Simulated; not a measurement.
# LiPr3, a composed functional: a self-consistent calculation at fixed positions

Program: an electronic-structure code (development build), plane waves with its own PAW datasets. The cell is a known structure type with other elements put in, at an estimated volume. It was generated, and needn't be a real material.

## Input

Lengths are in Å, energies in eV and positions fractional. Keys for the starting density, mixing and convergence are left out.

```yaml
crystal:
  lattice:
    - [4.507545, 0.0, 0.0]
    - [0.0, 4.507545, 0.0]
    - [0.0, 0.0, 4.507545]
  atoms:
    - { symbol: Li, position: [0.0, 0.0, 0.0] }
    - { symbol: Pr, position: [0.0, 0.5, 0.5] }
    - { symbol: Pr, position: [0.5, 0.0, 0.5] }
    - { symbol: Pr, position: [0.5, 0.5, 0.0] }
kpoints:
  mp_grid: { grid: [4, 4, 4], shift: [0.5, 0.5, 0.5] }
magnetization:
  spin_polarized: false
scf:
  occupations: { method: methfessel_paxton, width: 0.0132 }
  lower_state_search: standard
hamiltonian:
  pseudopotentials: { kind: paw }
  xc: { exchange: r2scan, correlation: pbe }
basis:
  ecutwfc: 500
```

## Result

- Free energy: -21043.4281 eV per cell, -5260.8570 eV per atom (its zero depends on the PAW datasets)
- Energy extrapolated to zero smearing: -21043.4283 eV per cell
- Valence electrons: 42
- k-points at the start of the run: 4
- Spin: not polarised

Electrons near each atom are the smooth valence density's integral over a sphere (radii in Å: Li 1.40, Pr 1.40). The spheres may overlap, only waves up to 11 Å⁻¹ are summed, and the values aren't ionic charges.

| Atom | Electrons |
|---|---|
| Li 1 | 2.90 |
| Pr 2 | 10.73 |
| Pr 3 | 10.73 |
| Pr 4 | 10.73 |

Long-wave Fourier components of the smooth valence density, as its integral over the cell times exp(-iG·r), in electrons:

| h k l | d, Å | Re | Im |
|---|---|---|---|
| 0 0 1 | 4.508 | -6.37 | 0.00 |
| 0 1 0 | 4.508 | -6.37 | 0.00 |
| 1 0 0 | 4.508 | -6.37 | 0.00 |
| 0 1 1 | 3.187 | -4.02 | 0.00 |
| 0 1 -1 | 3.187 | -4.02 | 0.00 |
| 1 0 1 | 3.187 | -4.02 | 0.00 |
| 1 0 -1 | 3.187 | -4.02 | 0.00 |
| 1 1 0 | 3.187 | -4.02 | 0.00 |
| 1 -1 0 | 3.187 | -4.02 | 0.00 |
| 1 1 1 | 2.602 | 14.8 | 0.00 |
| 1 1 -1 | 2.602 | 14.8 | 0.00 |
| 1 -1 1 | 2.602 | 14.8 | 0.00 |
| 1 -1 -1 | 2.602 | 14.8 | 0.00 |
| 0 0 2 | 2.254 | 11.2 | 0.00 |

This state isn't known to be the ground state.
